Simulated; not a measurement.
# C4O4, PBE: a self-consistent calculation at fixed positions

Program: an electronic-structure code (development build), plane waves with its own PAW datasets. The cell matches entry 1010305 of the Crystallography Open Database, at 1.000 times its volume per atom.

## Input

Lengths are in Å, energies in eV and positions fractional. Keys for the starting density, mixing and convergence are left out.

```yaml
crystal:
  lattice:
    - [5.63, 0.0, 0.0]
    - [0.0, 5.63, 0.0]
    - [0.0, 0.0, 5.63]
  atoms:
    - { symbol: C, position: [0.958, 0.958, 0.958] }
    - { symbol: C, position: [0.542, 0.042, 0.458] }
    - { symbol: C, position: [0.458, 0.542, 0.042] }
    - { symbol: C, position: [0.042, 0.458, 0.542] }
    - { symbol: O, position: [0.067, 0.067, 0.067] }
    - { symbol: O, position: [0.433, 0.933, 0.567] }
    - { symbol: O, position: [0.567, 0.433, 0.933] }
    - { symbol: O, position: [0.933, 0.567, 0.433] }
kpoints:
  mp_grid: { grid: [3, 3, 3], shift: [0.5, 0.5, 0.5] }
magnetization:
  spin_polarized: false
scf:
  occupations: { method: fermi_dirac, width: 0.1339 }
  lower_state_search: "off"
hamiltonian:
  pseudopotentials: { kind: paw }
  xc: pbe
basis:
  ecutwfc: 420
```

## Result

- Free energy: -3265.0978 eV per cell, -408.1372 eV per atom (its zero depends on the PAW datasets)
- Energy extrapolated to zero smearing: -3265.0978 eV per cell
- Valence electrons: 40
- k-points at the start of the run: 4
- Spin: not polarised

Electrons near each atom are the smooth valence density's integral over a sphere (radii in Å: C 1.06, O 0.95). The spheres may overlap, only waves up to 11 Å⁻¹ are summed, and the values aren't ionic charges.

| Atom | Electrons |
|---|---|
| C 1 | 5.15 |
| C 2 | 5.15 |
| C 3 | 5.15 |
| C 4 | 5.15 |
| O 5 | 6.13 |
| O 6 | 6.13 |
| O 7 | 6.13 |
| O 8 | 6.13 |

Long-wave Fourier components of the smooth valence density, as its integral over the cell times exp(-iG·r), in electrons:

| h k l | d, Å | Re | Im |
|---|---|---|---|
| 0 1 1 | 3.981 | 0.00 | -4.43 |
| 0 1 -1 | 3.981 | 0.00 | -4.43 |
| 1 0 1 | 3.981 | 0.00 | -4.43 |
| 1 0 -1 | 3.981 | 0.00 | 4.43 |
| 1 1 0 | 3.981 | 0.00 | -4.43 |
| 1 -1 0 | 3.981 | 0.00 | -4.43 |
| 1 1 1 | 3.251 | 22.2 | 0.93 |
| 1 1 -1 | 3.251 | 22.2 | -0.93 |
| 1 -1 1 | 3.251 | 22.2 | -0.93 |
| 1 -1 -1 | 3.251 | 22.2 | 0.93 |
| 0 0 2 | 2.815 | 17.9 | 0.00 |
| 0 2 0 | 2.815 | 17.9 | 0.00 |
| 2 0 0 | 2.815 | 17.9 | 0.00 |
| 0 1 2 | 2.518 | 0.00 | -6.76 |

This state isn't known to be the ground state.
